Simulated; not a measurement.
# NH3, PBE: a self-consistent calculation at fixed positions

Program: an electronic-structure code (development build), plane waves with its own PAW datasets. The system is an isolated atom, molecule or cluster in a periodic box.

## Input

Lengths are in Å, energies in eV and positions fractional. Keys for the starting density, mixing and convergence are left out.

```yaml
crystal:
  lattice:
    - [11.707313, 0.0, 0.0]
    - [0.0, 11.643272, 0.0]
    - [0.0, 0.0, 11.221794]
  atoms:
    - { symbol: "N", position: [0.504785834, 0.515643456, 0.479935996] }
    - { symbol: H, position: [0.55833903, 0.440939291, 0.45750049] }
    - { symbol: H, position: [0.438527276, 0.49953967, 0.524922519] }
    - { symbol: H, position: [0.561472724, 0.559060709, 0.54249951] }
kpoints:
  mp_grid: { grid: [1, 1, 1], shift: [0.0, 0.0, 0.0] }
magnetization:
  spin_polarized: false
scf:
  occupations: { method: fermi_dirac }
  lower_state_search: "off"
hamiltonian:
  pseudopotentials: { kind: paw }
  xc: pbe
basis:
  ecutwfc: 420
```

## Result

- Free energy: -432.2252 eV per cell, -108.0563 eV per atom (its zero depends on the PAW datasets)
- Energy extrapolated to zero smearing: -432.2252 eV per cell
- Valence electrons: 8
- k-points at the start of the run: 1
- Spin: not polarised

Electrons near each atom are the smooth valence density's integral over a sphere (radii in Å: N 1.02, H 0.66). The spheres may overlap, only waves up to 11 Å⁻¹ are summed, and the values aren't ionic charges.

| Atom | Electrons |
|---|---|
| N 1 | 5.35 |
| H 2 | 0.82 |
| H 3 | 1.11 |
| H 4 | 0.84 |

Long-wave Fourier components of the smooth valence density, as its integral over the cell times exp(-iG·r), in electrons:

| h k l | d, Å | Re | Im |
|---|---|---|---|
| 1 0 0 | 11.707 | -7.60 | 0.45 |
| 0 1 0 | 11.643 | -7.61 | 0.55 |
| 0 0 1 | 11.222 | -7.60 | -0.58 |
| 1 1 0 | 8.256 | 7.23 | -0.93 |
| 1 -1 0 | 8.256 | 7.26 | 0.13 |
| 1 0 1 | 8.101 | 7.27 | 0.16 |
| 1 0 -1 | 8.101 | 7.19 | -0.99 |
| 0 1 1 | 8.080 | 7.22 | 0.04 |
| 0 1 -1 | 8.080 | 7.27 | -1.08 |
| 1 1 1 | 6.650 | -6.89 | 0.28 |
| 1 1 -1 | 6.650 | -6.86 | 1.47 |
| 1 -1 1 | 6.650 | -6.98 | -0.64 |
| 1 -1 -1 | 6.650 | -6.85 | 0.37 |
| 2 0 0 | 5.854 | 6.54 | -0.79 |

This state isn't known to be the ground state.
